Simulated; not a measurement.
# Bi4Mn2O8, r2SCAN: a self-consistent calculation at fixed positions

Program: an electronic-structure code (development build), plane waves with its own PAW datasets. The cell is a known structure type with other elements put in, at an estimated volume. It was generated, and needn't be a real material.

## Input

Lengths are in Å, energies in eV and positions fractional. Keys for the starting density, mixing and convergence are left out.

```yaml
crystal:
  lattice:
    - [0.0, 0.0, 5.92457327]
    - [4.32286301, -4.32286301, 2.96228664]
    - [4.32286301, 4.32286301, -2.96228664]
  atoms:
    - { symbol: Bi, position: [0.3222, 0.8556, 0.5] }
    - { symbol: Bi, position: [0.1778, 0.5, 0.8556] }
    - { symbol: Bi, position: [0.6778, 0.1444, 0.5] }
    - { symbol: Bi, position: [0.8222, 0.5, 0.1444] }
    - { symbol: Mn, position: [0.1699, 0.0, 0.0] }
    - { symbol: Mn, position: [0.6699, 0.0, 0.0] }
    - { symbol: O, position: [0.248, 0.112, 0.308] }
    - { symbol: O, position: [0.36, 0.692, 0.112] }
    - { symbol: O, position: [0.052, 0.888, 0.692] }
    - { symbol: O, position: [0.94, 0.308, 0.888] }
    - { symbol: O, position: [0.748, 0.692, 0.888] }
    - { symbol: O, position: [0.86, 0.888, 0.308] }
    - { symbol: O, position: [0.552, 0.308, 0.112] }
    - { symbol: O, position: [0.44, 0.112, 0.692] }
kpoints:
  mp_grid: { grid: [4, 3, 3], shift: [0.5, 0.0, 0.0] }
magnetization:
  spin_polarized: false
scf:
  occupations: { method: fermi_dirac, width: 0.0108 }
  lower_state_search: "off"
hamiltonian:
  pseudopotentials: { kind: paw }
  xc: r2scan
basis:
  ecutwfc: 500
```

## Result

- Free energy: -61991.5966 eV per cell, -4427.9712 eV per atom (its zero depends on the PAW datasets)
- Energy extrapolated to zero smearing: -61991.5910 eV per cell
- Valence electrons: 138
- k-points at the start of the run: 12
- Spin: not polarised

Electrons near each atom are the smooth valence density's integral over a sphere (radii in Å: Bi 1.40, Mn 1.40, O 0.95). The spheres may overlap, only waves up to 11 Å⁻¹ are summed, and the values aren't ionic charges.

| Atom | Electrons |
|---|---|
| Bi 1 | 12.72 |
| Bi 2 | 12.72 |
| Bi 3 | 12.72 |
| Bi 4 | 12.72 |
| Mn 5 | 14.72 |
| Mn 6 | 14.72 |
| O 7 | 5.68 |
| O 8 | 5.68 |
| O 9 | 5.68 |
| O 10 | 5.68 |
| O 11 | 5.68 |
| O 12 | 5.68 |
| O 13 | 5.68 |
| O 14 | 5.68 |

Long-wave Fourier components of the smooth valence density, as its integral over the cell times exp(-iG·r), in electrons:

| h k l | d, Å | Re | Im |
|---|---|---|---|
| 0 0 1 | 6.114 | 26.7 | 0.00 |
| 0 1 0 | 6.114 | 26.7 | 0.00 |
| 0 1 1 | 4.323 | -12.6 | 0.00 |
| 0 1 -1 | 4.323 | -12.6 | 0.00 |
| 1 0 1 | 3.238 | 16.9 | 9.80 |
| 1 0 -2 | 3.238 | -16.9 | -9.81 |
| 1 1 1 | 3.238 | -16.9 | -9.81 |
| 1 2 0 | 3.238 | 16.9 | 9.81 |
| 1 -1 0 | 3.238 | -16.9 | -9.80 |
| 1 -1 -1 | 3.238 | 16.9 | 9.81 |
| 1 1 -2 | 3.238 | 16.9 | 9.81 |
| 1 2 -1 | 3.238 | -16.9 | -9.81 |
| 0 0 2 | 3.057 | 22.2 | 0.00 |
| 0 2 0 | 3.057 | 22.2 | 0.00 |

This state isn't known to be the ground state.
